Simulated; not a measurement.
# AgBr, r2SCAN: a self-consistent calculation at fixed positions

Program: an electronic-structure code (development build), plane waves with its own PAW datasets. The cell matches entry 1509151 of the Crystallography Open Database, at 1.016 times its volume per atom.

## Input

Lengths are in Å, energies in eV and positions fractional. Keys for the starting density, mixing and convergence are left out.

```yaml
crystal:
  lattice:
    - [0.0, 2.884986, 2.884986]
    - [2.884986, 0.0, 2.884986]
    - [2.884986, 2.884986, 0.0]
  atoms:
    - { symbol: Ag, position: [0.5, 0.5, 0.5] }
    - { symbol: Br, position: [0.0, 0.0, 0.0] }
kpoints:
  mp_grid: { grid: [5, 5, 5], shift: [0.0, 0.0, 0.0] }
magnetization:
  spin_polarized: false
scf:
  occupations: { method: fermi_dirac }
  lower_state_search: "off"
hamiltonian:
  pseudopotentials: { kind: paw }
  xc: r2scan
basis:
  ecutwfc: 500
```

## Result

- Free energy: -10397.7111 eV per cell, -5198.8556 eV per atom (its zero depends on the PAW datasets)
- Energy extrapolated to zero smearing: -10397.7111 eV per cell
- Valence electrons: 26
- k-points at the start of the run: 10
- Spin: not polarised

Electrons near each atom are the smooth valence density's integral over a sphere (radii in Å: Ag 1.40, Br 1.40). The spheres may overlap, only waves up to 11 Å⁻¹ are summed, and the values aren't ionic charges.

| Atom | Electrons |
|---|---|
| Ag 1 | 17.86 |
| Br 2 | 6.11 |

Long-wave Fourier components of the smooth valence density, as its integral over the cell times exp(-iG·r), in electrons:

| h k l | d, Å | Re | Im |
|---|---|---|---|
| 0 0 1 | 3.331 | -10.2 | 0.00 |
| 0 1 0 | 3.331 | -10.2 | 0.00 |
| 1 0 0 | 3.331 | -10.2 | 0.00 |
| 1 1 1 | 3.331 | -10.2 | 0.00 |
| 0 1 1 | 2.885 | 15.0 | 0.00 |
| 1 0 1 | 2.885 | 15.0 | 0.00 |
| 1 1 0 | 2.885 | 15.0 | 0.00 |
| 1 2 1 | 2.040 | 9.55 | 0.00 |
| 2 1 1 | 2.040 | 9.55 | 0.00 |
| 0 1 -1 | 2.040 | 9.55 | 0.00 |
| 1 0 -1 | 2.040 | 9.55 | 0.00 |
| 1 1 2 | 2.040 | 9.55 | 0.00 |
| 1 -1 0 | 2.040 | 9.55 | 0.00 |
| 0 1 2 | 1.740 | -6.63 | 0.00 |

This state isn't known to be the ground state.
